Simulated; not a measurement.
# H2Ti4Zr2, r2SCAN: a self-consistent calculation at fixed positions

Program: an electronic-structure code (development build), plane waves with its own PAW datasets. The cell is a crystal's, with a point defect. It was generated, and needn't be a real material.

## Input

Lengths are in Å, energies in eV and positions fractional. Keys for the starting density, mixing and convergence are left out.

```yaml
crystal:
  lattice:
    - [2.386365, 4.012294, 0.0255]
    - [2.402355, -4.021789, -0.019291]
    - [-0.007838, -0.033575, -6.070065]
  atoms:
    - { symbol: H, position: [0.807287, 0.266685, 0.993618] }
    - { symbol: H, position: [0.249782, 0.744536, 0.971745] }
    - { symbol: Ti, position: [0.011257, 0.993647, 0.521648] }
    - { symbol: Ti, position: [0.324092, 0.625293, 0.742862] }
    - { symbol: Zr, position: [0.6596, 0.335926, 0.741752] }
    - { symbol: Ti, position: [0.696381, 0.357113, 0.265587] }
    - { symbol: Ti, position: [0.363593, 0.669162, 0.27839] }
    - { symbol: Zr, position: [0.966988, 0.953424, 0.991328] }
kpoints:
  mp_grid: { grid: [5, 5, 3], shift: [0.5, 0.0, 0.0] }
magnetization:
  spin_polarized: false
scf:
  occupations: { method: fermi_dirac }
  lower_state_search: "off"
hamiltonian:
  pseudopotentials: { kind: paw }
  xc: r2scan
basis:
  ecutwfc: 500
```

## Result

- Free energy: -18438.7230 eV per cell, -2304.8404 eV per atom (its zero depends on the PAW datasets)
- Energy extrapolated to zero smearing: -18438.6317 eV per cell
- Valence electrons: 74
- k-points at the start of the run: 38
- Spin: not polarised

Electrons near each atom are the smooth valence density's integral over a sphere (radii in Å: H 0.66, Ti 1.40, Zr 1.40). The spheres may overlap, only waves up to 11 Å⁻¹ are summed, and the values aren't ionic charges.

| Atom | Electrons |
|---|---|
| H 1 | 0.81 |
| H 2 | 0.79 |
| Ti 3 | 10.79 |
| Ti 4 | 11.24 |
| Zr 5 | 10.42 |
| Ti 6 | 10.95 |
| Ti 7 | 10.87 |
| Zr 8 | 10.16 |

Long-wave Fourier components of the smooth valence density, as its integral over the cell times exp(-iG·r), in electrons:

| h k l | d, Å | Re | Im |
|---|---|---|---|
| 0 0 1 | 6.070 | -2.55 | 1.84 |
| 0 1 0 | 4.121 | -3.92 | 3.01 |
| 1 0 0 | 4.106 | -0.11 | 1.41 |
| 1 -1 0 | 4.017 | 1.06 | 0.78 |
| 0 1 1 | 3.415 | 0.69 | 2.09 |
| 1 0 -1 | 3.414 | -2.56 | 0.32 |
| 0 1 -1 | 3.404 | -0.44 | -0.02 |
| 1 0 1 | 3.389 | 3.64 | 4.28 |
| 1 -1 -1 | 3.367 | -0.70 | -2.80 |
| 1 -1 1 | 3.333 | -2.21 | 2.42 |
| 0 0 2 | 3.035 | -13.2 | 1.76 |
| 1 0 -2 | 2.450 | 20.6 | 3.16 |
| 0 1 2 | 2.448 | 21.7 | -1.58 |
| 0 1 -2 | 2.440 | 24.0 | 2.98 |

This state isn't known to be the ground state.
